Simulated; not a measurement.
# Lu6Ag4Pb6, r2SCAN: a self-consistent calculation at fixed positions

Program: an electronic-structure code (development build), plane waves with its own PAW datasets. The cell is a known structure type with other elements put in, at an estimated volume. It was generated, and needn't be a real material.

## Input

Lengths are in Å, energies in eV and positions fractional. Keys for the starting density, mixing and convergence are left out.

```yaml
crystal:
  lattice:
    - [7.338515, 0.0, 0.0]
    - [0.0, 7.338515, 0.0]
    - [0.0, 0.0, 7.390857]
  atoms:
    - { symbol: Lu, position: [0.75, 0.25, 0.25] }
    - { symbol: Lu, position: [0.25, 0.75, 0.75] }
    - { symbol: Ag, position: [0.0, 0.0, 0.0] }
    - { symbol: Ag, position: [0.5, 0.0, 0.5] }
    - { symbol: Ag, position: [0.5, 0.5, 0.0] }
    - { symbol: Ag, position: [0.0, 0.5, 0.5] }
    - { symbol: Pb, position: [0.25, 0.25, 0.25] }
    - { symbol: Pb, position: [0.25, 0.25, 0.75] }
    - { symbol: Pb, position: [0.75, 0.75, 0.75] }
    - { symbol: Pb, position: [0.75, 0.75, 0.25] }
    - { symbol: Lu, position: [0.0, 0.0, 0.5] }
    - { symbol: Lu, position: [0.5, 0.0, 0.0] }
    - { symbol: Lu, position: [0.5, 0.5, 0.5] }
    - { symbol: Lu, position: [0.0, 0.5, 0.0] }
    - { symbol: Pb, position: [0.25, 0.75, 0.25] }
    - { symbol: Pb, position: [0.75, 0.25, 0.75] }
kpoints:
  mp_grid: { grid: [3, 3, 3], shift: [0.0, 0.0, 0.0] }
magnetization:
  spin_polarized: false
scf:
  occupations: { method: cold, width: 0.0102 }
  lower_state_search: "off"
hamiltonian:
  pseudopotentials: { kind: paw }
  xc: r2scan
basis:
  ecutwfc: 500
```

## Result

- Free energy: -190403.0170 eV per cell, -11900.1886 eV per atom (its zero depends on the PAW datasets)
- Energy extrapolated to zero smearing: -190403.0171 eV per cell
- Valence electrons: 310
- k-points at the start of the run: 6
- Spin: not polarised

Electrons near each atom are the smooth valence density's integral over a sphere (radii in Å: Lu 1.40, Ag 1.40, Pb 1.40). The spheres may overlap, only waves up to 11 Å⁻¹ are summed, and the values aren't ionic charges.

| Atom | Electrons |
|---|---|
| Lu 1 | 22.85 |
| Lu 2 | 22.85 |
| Ag 3 | 18.01 |
| Ag 4 | 18.01 |
| Ag 5 | 18.01 |
| Ag 6 | 18.01 |
| Pb 7 | 12.12 |
| Pb 8 | 12.12 |
| Pb 9 | 12.12 |
| Pb 10 | 12.12 |
| Lu 11 | 22.86 |
| Lu 12 | 22.86 |
| Lu 13 | 22.86 |
| Lu 14 | 22.86 |
| Pb 15 | 12.12 |
| Pb 16 | 12.12 |

Long-wave Fourier components of the smooth valence density, as its integral over the cell times exp(-iG·r), in electrons:

| h k l | d, Å | Re | Im |
|---|---|---|---|
| 0 1 1 | 5.207 | -20.9 | 0.00 |
| 0 1 -1 | 5.207 | 20.9 | 0.00 |
| 1 0 1 | 5.207 | 20.9 | 0.00 |
| 1 0 -1 | 5.207 | -20.9 | 0.00 |
| 1 1 0 | 5.189 | 20.9 | 0.00 |
| 1 -1 0 | 5.189 | -20.9 | 0.00 |
| 1 1 1 | 4.247 | -19.2 | 0.00 |
| 1 1 -1 | 4.247 | -19.2 | 0.00 |
| 1 -1 1 | 4.247 | -19.2 | 0.00 |
| 1 -1 -1 | 4.247 | -19.2 | 0.00 |
| 0 0 2 | 3.695 | 41.2 | 0.00 |
| 0 2 0 | 3.669 | 41.2 | 0.00 |
| 2 0 0 | 3.669 | 41.2 | 0.00 |
| 1 1 2 | 3.010 | -19.1 | 0.00 |

This state isn't known to be the ground state.
